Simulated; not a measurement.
# CuB15P16, r2SCAN: a self-consistent calculation at fixed positions

Program: an electronic-structure code (development build), plane waves with its own PAW datasets. The cell is a crystal's, with a point defect. It was generated, and needn't be a real material.

## Input

Lengths are in Å, energies in eV and positions fractional. Keys for the starting density, mixing and convergence are left out.

```yaml
crystal:
  lattice:
    - [-4.56604822, 4.56604822, 4.56604822]
    - [4.56604822, -4.56604822, 4.56604822]
    - [4.56604822, 4.56604822, -4.56604822]
  atoms:
    - { symbol: Cu, position: [0.0, 0.0, 0.0], spin: 2.0 }
    - { symbol: B, position: [0.0, 0.25, 0.75] }
    - { symbol: B, position: [0.0, 0.5, 0.5] }
    - { symbol: B, position: [0.0, 0.75, 0.25] }
    - { symbol: B, position: [0.25, 0.0, 0.75] }
    - { symbol: B, position: [0.25, 0.25, 0.5] }
    - { symbol: B, position: [0.25, 0.5, 0.25] }
    - { symbol: B, position: [0.25, 0.75, 0.0] }
    - { symbol: B, position: [0.5, 0.0, 0.5] }
    - { symbol: B, position: [0.5, 0.25, 0.25] }
    - { symbol: B, position: [0.5, 0.5, 0.0] }
    - { symbol: B, position: [0.5, 0.75, 0.75] }
    - { symbol: B, position: [0.75, 0.0, 0.25] }
    - { symbol: B, position: [0.75, 0.25, 0.0] }
    - { symbol: B, position: [0.75, 0.5, 0.75] }
    - { symbol: B, position: [0.75, 0.75, 0.5] }
    - { symbol: P, position: [0.261821009, 0.261821009, 0.261821009] }
    - { symbol: P, position: [0.25, 0.5, 0.0] }
    - { symbol: P, position: [0.25, 0.75, 0.75] }
    - { symbol: P, position: [0.25, 0.0, 0.5] }
    - { symbol: P, position: [0.5, 0.25, 0.0] }
    - { symbol: P, position: [0.5, 0.5, 0.75] }
    - { symbol: P, position: [0.5, 0.75, 0.5] }
    - { symbol: P, position: [0.5, 0.0, 0.25] }
    - { symbol: P, position: [0.75, 0.25, 0.75] }
    - { symbol: P, position: [0.75, 0.5, 0.5] }
    - { symbol: P, position: [0.75, 0.75, 0.25] }
    - { symbol: P, position: [0.738178991, 0.0, 0.0] }
    - { symbol: P, position: [0.0, 0.25, 0.5] }
    - { symbol: P, position: [0.0, 0.5, 0.25] }
    - { symbol: P, position: [0.0, 0.738178991, 0.0] }
    - { symbol: P, position: [0.0, 0.0, 0.738178991] }
kpoints:
  mp_grid: { grid: [3, 3, 3], shift: [0.0, 0.0, 0.0] }
magnetization:
  spin_polarized: true
scf:
  occupations: { method: gaussian, width: 0.0554 }
hamiltonian:
  pseudopotentials: { kind: paw }
  xc: r2scan
basis:
  ecutwfc: 500
```

## Result

- Free energy: -21138.1893 eV per cell, -660.5684 eV per atom (its zero depends on the PAW datasets)
- Energy extrapolated to zero smearing: -21138.1845 eV per cell
- Valence electrons: 144
- k-points at the start of the run: 4
- Spin: collinear
- Total spin moment of the cell: about 0.8 μB

Electrons near each atom are the smooth valence density's integral over a sphere (radii in Å: Cu 1.40, B 1.15, P 1.39). The spheres may overlap, only waves up to 11 Å⁻¹ are summed, and the values aren't ionic charges. The spin moments are the program's own, from other spheres that don't overlap.

| Atom | Electrons | Spin moment, μB |
|---|---|---|
| Cu 1 | 19.86 | 0.12 |
| B 2 | 3.27 | 0.01 |
| B 3 | 3.26 | 0.01 |
| B 4 | 3.27 | 0.01 |
| B 5 | 3.27 | 0.01 |
| B 6 | 3.27 | 0.01 |
| B 7 | 3.27 | 0.01 |
| B 8 | 3.27 | 0.01 |
| B 9 | 3.26 | 0.01 |
| B 10 | 3.27 | 0.01 |
| B 11 | 3.26 | 0.01 |
| B 12 | 3.27 | 0.01 |
| B 13 | 3.27 | 0.01 |
| B 14 | 3.27 | 0.01 |
| B 15 | 3.27 | 0.01 |
| B 16 | 3.27 | 0.01 |
| P 17 | 5.36 | 0.03 |
| P 18 | 5.16 | 0.01 |
| P 19 | 5.16 | 0.01 |
| P 20 | 5.16 | 0.01 |
| P 21 | 5.16 | 0.01 |
| P 22 | 5.16 | 0.01 |
| P 23 | 5.16 | 0.01 |
| P 24 | 5.16 | 0.01 |
| P 25 | 5.16 | 0.01 |
| P 26 | 5.16 | 0.01 |
| P 27 | 5.16 | 0.01 |
| P 28 | 5.36 | 0.03 |
| P 29 | 5.16 | 0.01 |
| P 30 | 5.16 | 0.01 |
| P 31 | 5.36 | 0.03 |
| P 32 | 5.36 | 0.03 |

Long-wave Fourier components of the smooth valence density, as its integral over the cell times exp(-iG·r), in electrons:

| h k l | d, Å | Re | Im |
|---|---|---|---|
| 0 0 1 | 6.457 | 14.7 | 0.00 |
| 0 1 0 | 6.457 | 14.7 | 0.00 |
| 0 1 -1 | 6.457 | 14.7 | 0.00 |
| 1 0 0 | 6.457 | 14.7 | 0.00 |
| 1 0 -1 | 6.457 | 14.7 | 0.00 |
| 1 -1 0 | 6.457 | 14.7 | 0.00 |
| 1 1 -1 | 4.566 | 13.7 | 0.00 |
| 1 -1 1 | 4.566 | 13.7 | 0.00 |
| 1 -1 -1 | 4.566 | 13.7 | 0.00 |
| 0 1 1 | 3.728 | 13.7 | 0.41 |
| 0 1 -2 | 3.728 | 13.7 | 0.41 |
| 0 2 -1 | 3.728 | 13.7 | -0.41 |
| 1 0 1 | 3.728 | 13.7 | 0.41 |
| 1 0 -2 | 3.728 | 13.7 | 0.41 |

This state isn't known to be the ground state.
